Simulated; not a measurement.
# ZnF2, r2SCAN: a self-consistent calculation at fixed positions

Program: an electronic-structure code (development build), plane waves with its own PAW datasets. The system is an isolated atom, molecule or cluster in a periodic box.

## Input

Lengths are in Å, energies in eV and positions fractional. Keys for the starting density, mixing and convergence are left out.

```yaml
crystal:
  lattice:
    - [13.33834, 0.0, 0.0]
    - [0.0, 12.15328, 0.0]
    - [0.0, 0.0, 11.557727]
  atoms:
    - { symbol: Zn, position: [0.468201635, 0.442774583, 0.505766361] }
    - { symbol: F, position: [0.596564231, 0.486663192, 0.534409883] }
    - { symbol: F, position: [0.403435769, 0.557225417, 0.465590117] }
kpoints:
  mp_grid: { grid: [1, 1, 1], shift: [0.0, 0.0, 0.0] }
magnetization:
  spin_polarized: false
scf:
  occupations: { method: fermi_dirac }
  lower_state_search: "off"
hamiltonian:
  pseudopotentials: { kind: paw }
  xc: r2scan
basis:
  ecutwfc: 500
```

## Result

- Free energy: -4943.1655 eV per cell, -1647.7218 eV per atom (its zero depends on the PAW datasets)
- Energy extrapolated to zero smearing: -4943.1655 eV per cell
- Valence electrons: 26
- k-points at the start of the run: 1
- Spin: not polarised

Electrons near each atom are the smooth valence density's integral over a sphere (radii in Å: Zn 1.40, F 0.96). The spheres may overlap, only waves up to 11 Å⁻¹ are summed, and the values aren't ionic charges.

| Atom | Electrons |
|---|---|
| Zn 1 | 11.89 |
| F 2 | 6.67 |
| F 3 | 6.74 |

Long-wave Fourier components of the smooth valence density, as its integral over the cell times exp(-iG·r), in electrons:

| h k l | d, Å | Re | Im |
|---|---|---|---|
| 1 0 0 | 13.338 | -22.7 | -2.13 |
| 0 1 0 | 12.153 | -24.3 | -1.84 |
| 0 0 1 | 11.558 | -25.1 | 0.40 |
| 1 1 0 | 8.983 | 22.3 | 3.80 |
| 1 -1 0 | 8.983 | 20.2 | -0.35 |
| 1 0 1 | 8.735 | 20.3 | 1.71 |
| 1 0 -1 | 8.735 | 23.6 | 2.47 |
| 0 1 1 | 8.375 | 24.3 | 1.39 |
| 0 1 -1 | 8.375 | 22.7 | 2.30 |
| 1 1 1 | 7.093 | -20.6 | -3.59 |
| 1 1 -1 | 7.093 | -22.4 | -3.94 |
| 1 -1 1 | 7.093 | -17.2 | 1.04 |
| 1 -1 -1 | 7.093 | -21.8 | -0.30 |
| 2 0 0 | 6.669 | 14.4 | 3.97 |

This state isn't known to be the ground state.
